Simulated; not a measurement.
# SrGaTaO6, r2SCAN: a self-consistent calculation at fixed positions

Program: an electronic-structure code (development build), plane waves with its own PAW datasets. The cell is a crystal's, with a point defect. It was generated, and needn't be a real material.

## Input

Lengths are in Å, energies in eV and positions fractional. Keys for the starting density, mixing and convergence are left out.

```yaml
crystal:
  lattice:
    - [-0.020831, 5.630369, 0.022438]
    - [5.539179, -0.020831, 0.022333]
    - [2.743362, 2.788882, -3.92009]
  atoms:
    - { symbol: Sr, position: [0.250053, 0.765865, 0.492088] }
    - { symbol: Ga, position: [0.006013, 0.003127, 0.996674] }
    - { symbol: Ta, position: [0.520921, 0.499321, 0.97692] }
    - { symbol: O, position: [0.262103, 0.247547, 0.484619] }
    - { symbol: O, position: [0.736403, 0.755358, 0.5105] }
    - { symbol: O, position: [0.241299, 0.269381, 0.994898] }
    - { symbol: O, position: [0.278278, 0.764932, 0.005733] }
    - { symbol: O, position: [0.771578, 0.723469, 0.002249] }
    - { symbol: O, position: [0.739935, 0.234992, 0.988441] }
kpoints:
  mp_grid: { grid: [4, 4, 5], shift: [0.5, 0.0, 0.0] }
magnetization:
  spin_polarized: false
scf:
  occupations: { method: gaussian, width: 0.0321 }
  lower_state_search: "off"
hamiltonian:
  pseudopotentials: { kind: paw }
  xc: r2scan
basis:
  ecutwfc: 500
```

## Result

- Free energy: -20705.6295 eV per cell, -2300.6255 eV per atom (its zero depends on the PAW datasets)
- Energy extrapolated to zero smearing: -20705.6259 eV per cell
- Valence electrons: 72
- k-points at the start of the run: 40
- Spin: not polarised

Electrons near each atom are the smooth valence density's integral over a sphere (radii in Å: Sr 1.40, Ga 1.40, Ta 1.40, O 0.95). The spheres may overlap, only waves up to 11 Å⁻¹ are summed, and the values aren't ionic charges.

| Atom | Electrons |
|---|---|
| Sr 1 | 8.01 |
| Ga 2 | 12.61 |
| Ta 3 | 12.20 |
| O 4 | 5.65 |
| O 5 | 5.77 |
| O 6 | 5.70 |
| O 7 | 5.64 |
| O 8 | 5.68 |
| O 9 | 5.73 |

Long-wave Fourier components of the smooth valence density, as its integral over the cell times exp(-iG·r), in electrons:

| h k l | d, Å | Re | Im |
|---|---|---|---|
| 1 0 0 | 4.599 | 0.43 | -5.84 |
| 1 0 1 | 4.564 | 0.58 | 6.37 |
| 0 1 0 | 4.550 | 1.92 | 6.32 |
| 0 1 1 | 4.515 | 0.46 | -7.97 |
| 1 -1 0 | 3.963 | 22.1 | -1.81 |
| 0 0 1 | 3.942 | 22.4 | 1.23 |
| 1 1 1 | 3.934 | 22.1 | -0.09 |
| 2 0 1 | 2.815 | 10.9 | 0.63 |
| 1 1 0 | 2.801 | 9.99 | -1.97 |
| 1 -1 1 | 2.795 | 9.91 | 0.38 |
| 1 -1 -1 | 2.795 | 9.93 | -1.76 |
| 0 2 1 | 2.769 | 10.5 | -0.50 |
| 1 1 2 | 2.769 | 9.64 | 0.43 |
| 2 -1 0 | 2.400 | 5.07 | 3.76 |

This state isn't known to be the ground state.
